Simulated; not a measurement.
# SbAg3, PBE0 with spin-orbit coupling: a self-consistent calculation at fixed positions

Program: an electronic-structure code (development build), plane waves with its own PAW datasets. The cell is strained, with displaced atoms. It was generated, and needn't be a real material.

## Input

Lengths are in Å, energies in eV and positions fractional. Keys for the starting density, mixing and convergence are left out.

```yaml
crystal:
  lattice:
    - [2.941874, 0.017949, -0.009603]
    - [0.02881, 4.975756, -0.042768]
    - [-0.016646, -0.046187, 5.157706]
  atoms:
    - { symbol: Sb, position: [0.979677, 0.975243, 0.968033] }
    - { symbol: Ag, position: [0.462719, 0.058557, 0.451128] }
    - { symbol: Ag, position: [0.054978, 0.553729, 0.640109] }
    - { symbol: Ag, position: [0.438837, 0.555434, 0.147577] }
kpoints:
  mp_grid: { grid: [4, 2, 2], shift: [0, 0, 0] }
magnetization:
  noncollinear: true
  spin_orbit: true
scf:
  occupations: { method: fermi_dirac }
hamiltonian:
  pseudopotentials: { kind: paw_fr }
  xc: pbe0
basis:
  ecutwfc: 420
```

## Result

The hybrid ran on the mesh above. Its free energy and density were then corrected to a 6×4×4 mesh, by adding the change that a PBE run showed between the two meshes.

- Free energy: -29261.7378 eV per cell, -7315.4345 eV per atom (its zero depends on the PAW datasets)
- Valence electrons: 72
- k-points at the start of the run: 12
- Spin: spinor wavefunctions, with every site's spin moment under 0.01 μB

Electrons near each atom are the smooth valence density's integral over a sphere (radii in Å: Sb 1.40, Ag 1.40). The spheres may overlap, only waves up to 11 Å⁻¹ are summed, and the values aren't ionic charges.

| Atom | Electrons |
|---|---|
| Sb 1 | 13.21 |
| Ag 2 | 18.10 |
| Ag 3 | 18.12 |
| Ag 4 | 18.18 |

Long-wave Fourier components of the smooth valence density, as its integral over the cell times exp(-iG·r), in electrons:

| h k l | d, Å | Re | Im |
|---|---|---|---|
| 0 0 1 | 5.157 | -4.28 | -2.99 |
| 0 1 0 | 4.975 | -3.52 | 6.91 |
| 0 1 -1 | 3.612 | -0.66 | 7.98 |
| 0 1 1 | 3.550 | -3.85 | 4.61 |
| 1 0 0 | 2.942 | -3.27 | -10.7 |
| 0 0 2 | 2.579 | 11.0 | -12.2 |
| 1 0 -1 | 2.562 | 6.34 | -17.7 |
| 1 0 1 | 2.548 | 3.49 | 24.3 |
| 1 1 0 | 2.545 | -1.14 | 11.0 |
| 1 -1 0 | 2.519 | -4.31 | 1.00 |
| 0 2 0 | 2.487 | 31.7 | -18.7 |
| 0 1 -2 | 2.306 | 10.1 | -29.8 |
| 1 1 -1 | 2.296 | 31.2 | 6.42 |
| 0 1 2 | 2.273 | 26.0 | 22.4 |

This state isn't known to be the ground state.
